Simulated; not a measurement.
# Ba2Ti2O6, r2SCAN +U: a self-consistent calculation at fixed positions

Program: an electronic-structure code (development build), plane waves with its own PAW datasets. The cell matches entry 2100862 of the Crystallography Open Database, at 1.012 times its volume per atom.

## Input

Lengths are in Å, energies in eV and positions fractional. Keys for the starting density, mixing and convergence are left out.

```yaml
crystal:
  lattice:
    - [4.02248716, 4.02248716, 0.0]
    - [4.02248716, -4.02248716, 0.0]
    - [0.0, 0.0, 4.02248716]
  atoms:
    - { symbol: Ba, position: [0.0, 0.5, 0.5] }
    - { symbol: Ba, position: [0.5, 0.0, 0.5] }
    - { symbol: Ti, position: [0.0, 0.0, 0.0] }
    - { symbol: Ti, position: [0.5, 0.5, 0.0] }
    - { symbol: O, position: [0.25, 0.25, 0.0] }
    - { symbol: O, position: [0.75, 0.75, 0.0] }
    - { symbol: O, position: [0.25, 0.75, 0.0] }
    - { symbol: O, position: [0.75, 0.25, 0.0] }
    - { symbol: O, position: [0.0, 0.0, 0.5] }
    - { symbol: O, position: [0.5, 0.5, 0.5] }
kpoints:
  mp_grid: { grid: [3, 3, 5], shift: [0.5, 0.5, 0.0] }
magnetization:
  spin_polarized: false
scf:
  occupations: { method: fermi_dirac, width: 0.1359 }
hamiltonian:
  pseudopotentials: { kind: paw }
  xc: r2scan
  hubbard:
    projectors: all-electron-ortho-atomic
    sites: [{ species: Ti, l: d, u_eff: 4.9 }]
basis:
  ecutwfc: 500
```

## Result

- Free energy: -20359.3934 eV per cell, -2035.9393 eV per atom (its zero depends on the PAW datasets)
- Energy extrapolated to zero smearing: -20359.3934 eV per cell
- Valence electrons: 80
- k-points at the start of the run: 9
- Spin: not polarised

Electrons near each atom are the smooth valence density's integral over a sphere (radii in Å: Ba 1.40, Ti 1.40, O 0.95). The spheres may overlap, only waves up to 11 Å⁻¹ are summed, and the values aren't ionic charges.

| Atom | Electrons |
|---|---|
| Ba 1 | 7.44 |
| Ba 2 | 7.44 |
| Ti 3 | 11.42 |
| Ti 4 | 11.42 |
| O 5 | 5.76 |
| O 6 | 5.76 |
| O 7 | 5.76 |
| O 8 | 5.76 |
| O 9 | 5.76 |
| O 10 | 5.76 |

Eigenvalues of the Hubbard occupation matrices (for one spin):

- Ti 3 3d: 0.15 0.15 0.15 0.28 0.28
- Ti 4 3d: 0.15 0.15 0.15 0.28 0.28

Long-wave Fourier components of the smooth valence density, as its integral over the cell times exp(-iG·r), in electrons:

| h k l | d, Å | Re | Im |
|---|---|---|---|
| 0 0 1 | 4.022 | 16.9 | 0.00 |
| 1 1 0 | 4.022 | 16.9 | 0.00 |
| 1 -1 0 | 4.022 | 16.9 | 0.00 |
| 0 2 0 | 2.844 | 10.8 | 0.00 |
| 1 1 1 | 2.844 | 10.8 | 0.00 |
| 1 1 -1 | 2.844 | 10.8 | 0.00 |
| 1 -1 1 | 2.844 | 10.8 | 0.00 |
| 1 -1 -1 | 2.844 | 10.8 | 0.00 |
| 2 0 0 | 2.844 | 10.8 | 0.00 |
| 0 2 1 | 2.322 | -14.6 | 0.00 |
| 0 2 -1 | 2.322 | -14.6 | 0.00 |
| 2 0 1 | 2.322 | -14.6 | 0.00 |
| 2 0 -1 | 2.322 | -14.6 | 0.00 |
| 0 0 2 | 2.011 | 29.9 | 0.00 |

This state isn't known to be the ground state.
